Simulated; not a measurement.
# Eu3MoF6, LDA: a self-consistent calculation at fixed positions

Program: an electronic-structure code (development build), plane waves with its own PAW datasets. The cell is a known structure type with other elements put in, at an estimated volume. It was generated, and needn't be a real material.

## Input

Lengths are in Å, energies in eV and positions fractional. Keys for the starting density, mixing and convergence are left out.

```yaml
crystal:
  lattice:
    - [0.0, 4.353577, 4.353577]
    - [4.353577, 0.0, 4.353577]
    - [4.353577, 4.353577, 0.0]
  atoms:
    - { symbol: Eu, position: [0.5, 0.5, 0.5] }
    - { symbol: Mo, position: [0.0, 0.0, 0.0] }
    - { symbol: F, position: [0.75, 0.25, 0.25] }
    - { symbol: F, position: [0.25, 0.75, 0.25] }
    - { symbol: F, position: [0.25, 0.75, 0.75] }
    - { symbol: F, position: [0.75, 0.25, 0.75] }
    - { symbol: F, position: [0.25, 0.25, 0.75] }
    - { symbol: F, position: [0.75, 0.75, 0.25] }
    - { symbol: Eu, position: [0.25, 0.25, 0.25] }
    - { symbol: Eu, position: [0.75, 0.75, 0.75] }
kpoints:
  mp_grid: { grid: [4, 4, 4], shift: [0.0, 0.0, 0.0] }
magnetization:
  spin_polarized: false
scf:
  occupations: { method: fermi_dirac, width: 0.1059 }
  lower_state_search: "off"
hamiltonian:
  pseudopotentials: { kind: paw }
  xc: lda
basis:
  ecutwfc: 420
```

## Result

- Free energy: -35288.0832 eV per cell, -3528.8083 eV per atom (its zero depends on the PAW datasets)
- Energy extrapolated to zero smearing: -35286.5951 eV per cell
- Valence electrons: 107
- k-points at the start of the run: 8
- Spin: not polarised

Electrons near each atom are the smooth valence density's integral over a sphere (radii in Å: Eu 1.40, Mo 1.40, F 0.96). The spheres may overlap, only waves up to 11 Å⁻¹ are summed, and the values aren't ionic charges.

| Atom | Electrons |
|---|---|
| Eu 1 | 15.25 |
| Mo 2 | 12.67 |
| F 3 | 6.70 |
| F 4 | 6.70 |
| F 5 | 6.70 |
| F 6 | 6.70 |
| F 7 | 6.70 |
| F 8 | 6.70 |
| Eu 9 | 14.73 |
| Eu 10 | 14.73 |

Long-wave Fourier components of the smooth valence density, as its integral over the cell times exp(-iG·r), in electrons:

| h k l | d, Å | Re | Im |
|---|---|---|---|
| 0 0 1 | 5.027 | -2.33 | 0.00 |
| 0 1 0 | 5.027 | -2.33 | 0.00 |
| 1 0 0 | 5.027 | -2.33 | 0.00 |
| 1 1 1 | 5.027 | -2.33 | 0.00 |
| 0 1 1 | 4.354 | 10.4 | 0.00 |
| 1 0 1 | 4.354 | 10.4 | 0.00 |
| 1 1 0 | 4.354 | 10.4 | 0.00 |
| 0 1 -1 | 3.078 | 26.8 | 0.00 |
| 1 0 -1 | 3.078 | 26.8 | 0.00 |
| 1 1 2 | 3.078 | 26.8 | 0.00 |
| 1 2 1 | 3.078 | 26.8 | 0.00 |
| 1 -1 0 | 3.078 | 26.8 | 0.00 |
| 2 1 1 | 3.078 | 26.8 | 0.00 |
| 0 1 2 | 2.625 | -1.88 | 0.00 |

This state isn't known to be the ground state.
